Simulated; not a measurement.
# O8K2Lu2, r2SCAN: a self-consistent calculation at fixed positions

Program: an electronic-structure code (development build), plane waves with its own PAW datasets. The cell is a known structure type with other elements put in, at an estimated volume. It was generated, and needn't be a real material.

## Input

Lengths are in Å, energies in eV and positions fractional. Keys for the starting density, mixing and convergence are left out.

```yaml
crystal:
  lattice:
    - [5.706308, 0.0, 0.0]
    - [0.0, 5.906682, 0.0]
    - [-0.583862, 0.0, 5.481464]
  atoms:
    - { symbol: O, position: [0.0995, 0.0844, 0.2505] }
    - { symbol: O, position: [0.4005, 0.0844, 0.7495] }
    - { symbol: O, position: [0.9005, 0.9156, 0.7495] }
    - { symbol: O, position: [0.5995, 0.9156, 0.2505] }
    - { symbol: O, position: [0.5018, 0.433, 0.2704] }
    - { symbol: O, position: [0.9982, 0.433, 0.7296] }
    - { symbol: O, position: [0.4982, 0.567, 0.7296] }
    - { symbol: O, position: [0.0018, 0.567, 0.2704] }
    - { symbol: K, position: [0.25, 0.3038, 0.0] }
    - { symbol: K, position: [0.75, 0.6962, 0.0] }
    - { symbol: Lu, position: [0.25, 0.7681, 0.5] }
    - { symbol: Lu, position: [0.75, 0.2319, 0.5] }
kpoints:
  mp_grid: { grid: [3, 3, 4], shift: [0.5, 0.0, 0.5] }
magnetization:
  spin_polarized: false
scf:
  occupations: { method: fermi_dirac }
  lower_state_search: "off"
hamiltonian:
  pseudopotentials: { kind: paw }
  xc: r2scan
basis:
  ecutwfc: 500
```

## Result

- Free energy: -37106.0374 eV per cell, -3092.1698 eV per atom (its zero depends on the PAW datasets)
- Energy extrapolated to zero smearing: -37105.6982 eV per cell
- Valence electrons: 116
- k-points at the start of the run: 12
- Spin: not polarised

Electrons near each atom are the smooth valence density's integral over a sphere (radii in Å: O 0.95, K 1.40, Lu 1.40). The spheres may overlap, only waves up to 11 Å⁻¹ are summed, and the values aren't ionic charges.

| Atom | Electrons |
|---|---|
| O 1 | 5.39 |
| O 2 | 5.39 |
| O 3 | 5.39 |
| O 4 | 5.39 |
| O 5 | 5.47 |
| O 6 | 5.47 |
| O 7 | 5.47 |
| O 8 | 5.47 |
| K 9 | 8.40 |
| K 10 | 8.40 |
| Lu 11 | 22.78 |
| Lu 12 | 22.78 |

Long-wave Fourier components of the smooth valence density, as its integral over the cell times exp(-iG·r), in electrons:

| h k l | d, Å | Re | Im |
|---|---|---|---|
| 0 1 0 | 5.907 | -1.11 | 0.00 |
| 0 0 1 | 5.481 | -31.5 | 0.00 |
| 1 1 0 | 4.092 | 21.2 | 0.00 |
| 1 -1 0 | 4.092 | -21.2 | 0.00 |
| 0 1 1 | 4.018 | -6.30 | 0.00 |
| 0 1 -1 | 4.018 | -6.30 | 0.00 |
| 1 1 -1 | 3.406 | -47.0 | 0.00 |
| 1 -1 -1 | 3.406 | 47.0 | 0.00 |
| 1 1 1 | 3.165 | -45.1 | 0.00 |
| 1 -1 1 | 3.165 | 45.1 | 0.00 |
| 0 2 0 | 2.953 | -20.6 | 0.00 |
| 2 0 0 | 2.837 | -20.4 | 0.00 |
| 0 0 2 | 2.741 | 9.20 | 0.00 |
| 2 0 -1 | 2.636 | 36.5 | 0.00 |

This state isn't known to be the ground state.
